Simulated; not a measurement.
# S6P2Hg2, PBE: a self-consistent calculation at fixed positions

Program: an electronic-structure code (development build), plane waves with its own PAW datasets. The cell is strained, with displaced atoms. It was generated, and needn't be a real material.

## Input

Lengths are in Å, energies in eV and positions fractional. Keys for the starting density, mixing and convergence are left out.

```yaml
crystal:
  lattice:
    - [6.507885, -0.055676, 0.051375]
    - [-3.223753, 5.685795, -0.026789]
    - [-1.93451, -2.010261, 6.728094]
  atoms:
    - { symbol: S, position: [0.059264, 0.315243, 0.177746] }
    - { symbol: S, position: [0.935821, 0.66834, 0.816068] }
    - { symbol: S, position: [0.291702, 0.263309, 0.751826] }
    - { symbol: S, position: [0.71028, 0.734742, 0.266063] }
    - { symbol: S, position: [0.489826, 0.148953, 0.275119] }
    - { symbol: S, position: [0.513373, 0.879593, 0.704798] }
    - { symbol: P, position: [0.453723, 0.431841, 0.345063] }
    - { symbol: P, position: [0.564581, 0.547951, 0.665092] }
    - { symbol: Hg, position: [0.858062, 0.228891, 0.666845] }
    - { symbol: Hg, position: [0.108959, 0.753363, 0.341538] }
kpoints:
  mp_grid: { grid: [4, 4, 3], shift: [0.0, 0.0, 0.0] }
magnetization:
  spin_polarized: false
scf:
  occupations: { method: fermi_dirac }
  lower_state_search: "off"
hamiltonian:
  pseudopotentials: { kind: paw }
  xc: pbe
basis:
  ecutwfc: 420
```

## Result

- Free energy: -34551.4633 eV per cell, -3455.1463 eV per atom (its zero depends on the PAW datasets)
- Energy extrapolated to zero smearing: -34551.4631 eV per cell
- Valence electrons: 86
- k-points at the start of the run: 26
- Spin: not polarised

Electrons near each atom are the smooth valence density's integral over a sphere (radii in Å: S 1.32, P 1.39, Hg 1.40). The spheres may overlap, only waves up to 11 Å⁻¹ are summed, and the values aren't ionic charges.

| Atom | Electrons |
|---|---|
| S 1 | 5.17 |
| S 2 | 5.32 |
| S 3 | 5.26 |
| S 4 | 5.34 |
| S 5 | 5.40 |
| S 6 | 5.23 |
| P 7 | 5.24 |
| P 8 | 5.03 |
| Hg 9 | 18.53 |
| Hg 10 | 18.46 |

Long-wave Fourier components of the smooth valence density, as the integral over the cell of the density times exp(-iG·r), in electrons:

| h k l | d, Å | Re | Im |
|---|---|---|---|
| 0 0 1 | 6.743 | -21.3 | 0.53 |
| 1 -1 0 | 5.627 | -12.3 | -2.48 |
| 0 1 0 | 5.418 | -2.77 | -1.09 |
| 1 0 0 | 5.249 | 14.2 | 3.05 |
| 1 0 -1 | 5.146 | 13.7 | 0.25 |
| 0 1 -1 | 4.982 | -22.2 | -3.11 |
| 1 -1 -1 | 4.526 | 26.3 | 3.11 |
| 1 -1 1 | 4.140 | -9.50 | -0.60 |
| 0 1 1 | 3.731 | 18.1 | 0.05 |
| 1 0 1 | 3.562 | -18.8 | -2.58 |
| 1 0 -2 | 3.466 | -20.0 | -4.55 |
| 0 0 2 | 3.371 | -29.5 | 0.64 |
| 0 1 -2 | 3.324 | 24.6 | 3.94 |
| 1 1 -1 | 3.247 | -27.6 | -4.09 |

This state isn't known to be the ground state.
